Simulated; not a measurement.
# F12Co2Sn2, PBE +U: a self-consistent calculation at fixed positions

Program: an electronic-structure code (development build), plane waves with its own PAW datasets. The cell matches entry 1537435 of the Crystallography Open Database, at 1.004 times its volume per atom.

## Input

Lengths are in Å, energies in eV and positions fractional. Keys for the starting density, mixing and convergence are left out.

```yaml
crystal:
  lattice:
    - [5.21739563, 3.01227253, 9.30006028]
    - [-2.60869782, 1.50613626, 4.65003014]
    - [0.0, -3.01226252, 4.65003014]
  atoms:
    - { symbol: F, position: [0.2105, 0.809, 0.019] }
    - { symbol: F, position: [0.7105, 0.809, 0.019] }
    - { symbol: F, position: [0.0095, 0.421, 0.809] }
    - { symbol: F, position: [0.5095, 0.421, 0.809] }
    - { symbol: F, position: [0.4045, 0.019, 0.421] }
    - { symbol: F, position: [0.9045, 0.019, 0.421] }
    - { symbol: F, position: [0.2895, 0.191, 0.981] }
    - { symbol: F, position: [0.7895, 0.191, 0.981] }
    - { symbol: F, position: [0.4905, 0.579, 0.191] }
    - { symbol: F, position: [0.9905, 0.579, 0.191] }
    - { symbol: F, position: [0.0955, 0.981, 0.579] }
    - { symbol: F, position: [0.5955, 0.981, 0.579] }
    - { symbol: Co, position: [0.25, 0.5, 0.5] }
    - { symbol: Co, position: [0.75, 0.5, 0.5] }
    - { symbol: Sn, position: [0.0, 0.0, 0.0] }
    - { symbol: Sn, position: [0.5, 0.0, 0.0] }
kpoints:
  mp_grid: { grid: [2, 4, 4], shift: [0.5, 0.5, 0.5] }
magnetization:
  spin_polarized: true
scf:
  occupations: { method: fermi_dirac }
hamiltonian:
  pseudopotentials: { kind: paw }
  xc: pbe
  hubbard:
    projectors: all-electron-ortho-atomic
    sites: [{ species: Co, l: d, u_eff: 2.25 }]
basis:
  ecutwfc: 420
```

## Result

- Free energy: -31998.4925 eV per cell, -1999.9058 eV per atom (its zero depends on the PAW datasets)
- Energy extrapolated to zero smearing: -31998.4925 eV per cell
- Valence electrons: 146
- k-points at the start of the run: 16
- Spin: collinear
- Total spin moment of the cell: about 6.0 μB

Electrons near each atom are the smooth valence density's integral over a sphere (radii in Å: F 0.96, Co 1.39, Sn 1.40). The spheres may overlap, only waves up to 11 Å⁻¹ are summed, and the values aren't ionic charges. The spin moments are the program's own, from other spheres that don't overlap.

| Atom | Electrons | Spin moment, μB |
|---|---|---|
| F 1 | 6.69 | 0.02 |
| F 2 | 6.69 | 0.02 |
| F 3 | 6.69 | 0.02 |
| F 4 | 6.69 | 0.02 |
| F 5 | 6.69 | 0.02 |
| F 6 | 6.69 | 0.02 |
| F 7 | 6.69 | 0.02 |
| F 8 | 6.69 | 0.02 |
| F 9 | 6.69 | 0.02 |
| F 10 | 6.69 | 0.02 |
| F 11 | 6.69 | 0.02 |
| F 12 | 6.69 | 0.02 |
| Co 13 | 15.35 | 2.75 |
| Co 14 | 15.35 | 2.75 |
| Sn 15 | 12.82 | 0.00 |
| Sn 16 | 12.82 | 0.00 |

Long-wave Fourier components of the smooth valence density, as its integral over the cell times exp(-iG·r), in electrons:

| h k l | d, Å | Re | Im |
|---|---|---|---|
| 2 1 1 | 4.650 | -7.31 | 0.00 |
| 2 0 0 | 4.298 | 4.06 | 0.00 |
| 0 1 0 | 4.298 | 4.06 | 0.00 |
| 0 0 1 | 4.298 | 4.06 | 0.00 |
| 2 1 0 | 3.792 | 37.5 | 0.00 |
| 0 1 1 | 3.792 | 37.5 | 0.00 |
| 2 0 1 | 3.792 | 37.5 | 0.00 |
| 2 2 1 | 2.761 | 45.7 | 0.00 |
| 4 1 1 | 2.761 | 45.7 | 0.00 |
| 2 1 2 | 2.761 | 45.7 | 0.00 |
| 2 0 -1 | 2.609 | 10.4 | 0.00 |
| 0 1 -1 | 2.609 | 10.4 | 0.00 |
| 2 -1 0 | 2.609 | 10.4 | 0.00 |
| 4 2 1 | 2.374 | -17.9 | 0.00 |

This state isn't known to be the ground state.
